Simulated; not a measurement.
# Ga3LaPd2, PBE: a self-consistent calculation at fixed positions

Program: an electronic-structure code (development build), plane waves with its own PAW datasets. The cell matches entry 1527127 of the Crystallography Open Database, at 1.022 times its volume per atom.

## Input

Lengths are in Å, energies in eV and positions fractional. Keys for the starting density, mixing and convergence are left out.

```yaml
crystal:
  lattice:
    - [5.484283, 0.0, 0.0]
    - [-2.742142, 4.74953, 0.0]
    - [0.0, 0.0, 4.307561]
  atoms:
    - { symbol: Ga, position: [0.5, 0.0, 0.5] }
    - { symbol: Ga, position: [0.5, 0.5, 0.5] }
    - { symbol: Ga, position: [0.0, 0.5, 0.5] }
    - { symbol: La, position: [0.0, 0.0, 0.0] }
    - { symbol: Pd, position: [0.3333, 0.6667, 0.0] }
    - { symbol: Pd, position: [0.6666, 0.3333, 0.0] }
kpoints:
  mp_grid: { grid: [4, 4, 4], shift: [0.0, 0.0, 0.0] }
magnetization:
  spin_polarized: false
scf:
  occupations: { method: fermi_dirac }
  lower_state_search: "off"
hamiltonian:
  pseudopotentials: { kind: paw }
  xc: pbe
basis:
  ecutwfc: 420
```

## Result

- Free energy: -31549.2592 eV per cell, -5258.2099 eV per atom (its zero depends on the PAW datasets)
- Energy extrapolated to zero smearing: -31549.1781 eV per cell
- Valence electrons: 86
- k-points at the start of the run: 21
- Spin: not polarised

Electrons near each atom are the smooth valence density's integral over a sphere (radii in Å: Ga 1.40, La 1.40, Pd 1.40). The spheres may overlap, only waves up to 11 Å⁻¹ are summed, and the values aren't ionic charges.

| Atom | Electrons |
|---|---|
| Ga 1 | 12.13 |
| Ga 2 | 12.13 |
| Ga 3 | 12.13 |
| La 4 | 8.15 |
| Pd 5 | 17.42 |
| Pd 6 | 17.42 |

Long-wave Fourier components of the smooth valence density, as its integral over the cell times exp(-iG·r), in electrons:

| h k l | d, Å | Re | Im |
|---|---|---|---|
| 0 1 0 | 4.750 | -19.0 | 0.00 |
| 1 -1 0 | 4.750 | -19.0 | 0.00 |
| 1 0 0 | 4.750 | -19.0 | 0.00 |
| 0 0 1 | 4.308 | 3.39 | 0.00 |
| 0 1 1 | 3.191 | 1.56 | 0.00 |
| 0 1 -1 | 3.191 | 1.56 | 0.00 |
| 1 -1 1 | 3.191 | 1.55 | 0.00 |
| 1 -1 -1 | 3.191 | 1.55 | 0.00 |
| 1 0 1 | 3.191 | 1.55 | 0.00 |
| 1 0 -1 | 3.191 | 1.55 | 0.00 |
| 1 -2 0 | 2.742 | 16.2 | 0.01 |
| 1 1 0 | 2.742 | 16.2 | 0.01 |
| 2 -1 0 | 2.742 | 16.2 | 0.01 |
| 0 2 0 | 2.375 | 16.7 | 0.00 |

This state isn't known to be the ground state.
